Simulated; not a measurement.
# FeSnRu2, r2SCAN: a self-consistent calculation at fixed positions

Program: an electronic-structure code (development build), plane waves with its own PAW datasets. The cell is disordered. It was generated, and needn't be a real material.

## Input

Lengths are in Å, energies in eV and positions fractional. Keys for the starting density, mixing and convergence are left out.

```yaml
crystal:
  lattice:
    - [3.895925, 0.159732, 0.012165]
    - [-0.553423, 4.236147, 0.535554]
    - [0.151442, -0.085858, 3.758819]
  atoms:
    - { symbol: Fe, position: [0.964133, 0.539161, 0.061408] }
    - { symbol: Sn, position: [0.505471, 0.631403, 0.504895] }
    - { symbol: Ru, position: [0.630778, 0.031144, 0.955192] }
    - { symbol: Ru, position: [0.149667, 0.104623, 0.487243] }
kpoints:
  mp_grid: { grid: [5, 4, 5], shift: [0.5, 0.5, 0.5] }
magnetization:
  spin_polarized: false
scf:
  occupations: { method: fermi_dirac }
  lower_state_search: "off"
hamiltonian:
  pseudopotentials: { kind: paw }
  xc: r2scan
basis:
  ecutwfc: 500
```

## Result

- Free energy: -22302.4748 eV per cell, -5575.6187 eV per atom (its zero depends on the PAW datasets)
- Energy extrapolated to zero smearing: -22302.3635 eV per cell
- Valence electrons: 62
- k-points at the start of the run: 50
- Spin: not polarised

Electrons near each atom are the smooth valence density's integral over a sphere (radii in Å: Fe 1.40, Sn 1.40, Ru 1.40). The spheres may overlap, only waves up to 11 Å⁻¹ are summed, and the values aren't ionic charges.

| Atom | Electrons |
|---|---|
| Fe 1 | 15.78 |
| Sn 2 | 12.71 |
| Ru 3 | 15.31 |
| Ru 4 | 15.26 |

Long-wave Fourier components of the smooth valence density, as the integral over the cell of the density times exp(-iG·r), in electrons:

| h k l | d, Å | Re | Im |
|---|---|---|---|
| 0 1 0 | 4.267 | 1.79 | 0.98 |
| 1 0 0 | 3.879 | 1.71 | 2.36 |
| 0 0 1 | 3.740 | 1.79 | -2.28 |
| 1 -1 0 | 3.012 | -2.99 | 3.57 |
| 0 1 1 | 2.965 | -2.38 | 6.74 |
| 1 0 1 | 2.764 | 4.89 | 9.16 |
| 1 1 0 | 2.747 | -10.9 | -6.87 |
| 0 1 -1 | 2.682 | -4.12 | -4.92 |
| 1 0 -1 | 2.626 | 7.63 | 20.8 |
| 1 -1 -1 | 2.383 | -22.3 | -3.59 |
| 1 1 1 | 2.329 | -18.6 | 20.8 |
| 1 -1 1 | 2.311 | -27.8 | -1.24 |
| 0 2 0 | 2.134 | 14.9 | -18.4 |
| 1 1 -1 | 2.114 | -13.0 | 13.2 |

This state isn't known to be the ground state. Spin polarisation was switched off, and a magnetic state may lie much lower.
